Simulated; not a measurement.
# Ce2C4H3MgK, r2SCAN: a self-consistent calculation at fixed positions

Program: an electronic-structure code (development build), plane waves with its own PAW datasets. The cell is a stack of two films. It was generated, and needn't be a real material.

## Input

Lengths are in Å, energies in eV and positions fractional. Keys for the starting density, mixing and convergence are left out.

```yaml
crystal:
  lattice:
    - [3.767802, 0.036291, 0.025418]
    - [-0.036291, -3.868747, 0.041109]
    - [0.070601, -0.114185, 10.931786]
  atoms:
    - { symbol: Ce, position: [0.704112, 0.503796, 0.141215] }
    - { symbol: Ce, position: [0.218342, 0.0118, 0.425405] }
    - { symbol: C, position: [0.207759, 0.000872, 0.197695] }
    - { symbol: C, position: [0.710591, 0.492928, 0.481771] }
    - { symbol: C, position: [0.208715, 0.998928, 0.083281] }
    - { symbol: C, position: [0.719645, 0.491203, 0.369245] }
    - { symbol: H, position: [0.299385, 0.102386, 0.874732] }
    - { symbol: H, position: [0.79371, 0.108043, 0.682337] }
    - { symbol: H, position: [0.804065, 0.613998, 0.877023] }
    - { symbol: Mg, position: [0.8011, 0.109353, 0.874202] }
    - { symbol: K, position: [0.305231, 0.613181, 0.68492] }
kpoints:
  mp_grid: { grid: [5, 5, 2], shift: [0.0, 0.0, 0.5] }
magnetization:
  spin_polarized: false
scf:
  occupations: { method: fermi_dirac }
  lower_state_search: standard
hamiltonian:
  pseudopotentials: { kind: paw }
  xc: r2scan
basis:
  ecutwfc: 500
```

## Result

- Free energy: -17702.8289 eV per cell, -1609.3481 eV per atom (its zero depends on the PAW datasets)
- Energy extrapolated to zero smearing: -17702.6492 eV per cell
- Valence electrons: 62
- k-points at the start of the run: 25
- Spin: not polarised

Electrons near each atom are the smooth valence density's integral over a sphere (radii in Å: Ce 1.40, C 1.06, H 0.66, Mg 1.40, K 1.40). The spheres may overlap, only waves up to 11 Å⁻¹ are summed, and the values aren't ionic charges.

| Atom | Electrons |
|---|---|
| Ce 1 | 9.28 |
| Ce 2 | 9.30 |
| C 3 | 4.35 |
| C 4 | 4.37 |
| C 5 | 4.30 |
| C 6 | 4.41 |
| H 7 | 0.69 |
| H 8 | 0.63 |
| H 9 | 0.67 |
| Mg 10 | 9.03 |
| K 11 | 7.91 |

Long-wave Fourier components of the smooth valence density, as its integral over the cell times exp(-iG·r), in electrons:

| h k l | d, Å | Re | Im |
|---|---|---|---|
| 0 0 1 | 10.929 | -0.33 | -5.36 |
| 0 0 2 | 5.465 | -0.42 | 2.33 |
| 0 1 0 | 3.868 | 2.14 | -2.10 |
| 1 0 0 | 3.767 | 0.36 | 2.46 |
| 0 1 1 | 3.671 | 4.94 | -2.89 |
| 0 0 3 | 3.643 | -9.32 | -8.07 |
| 0 1 -1 | 3.622 | 4.59 | -4.94 |
| 1 0 1 | 3.576 | 1.54 | 7.90 |
| 1 0 -1 | 3.547 | 2.94 | 7.25 |
| 0 1 2 | 3.189 | 10.4 | 8.09 |
| 0 1 -2 | 3.126 | -4.22 | -12.2 |
| 1 0 2 | 3.121 | -6.57 | 5.86 |
| 1 0 -2 | 3.082 | 8.88 | -2.01 |
| 0 0 4 | 2.732 | -13.9 | 11.0 |

This state isn't known to be the ground state.
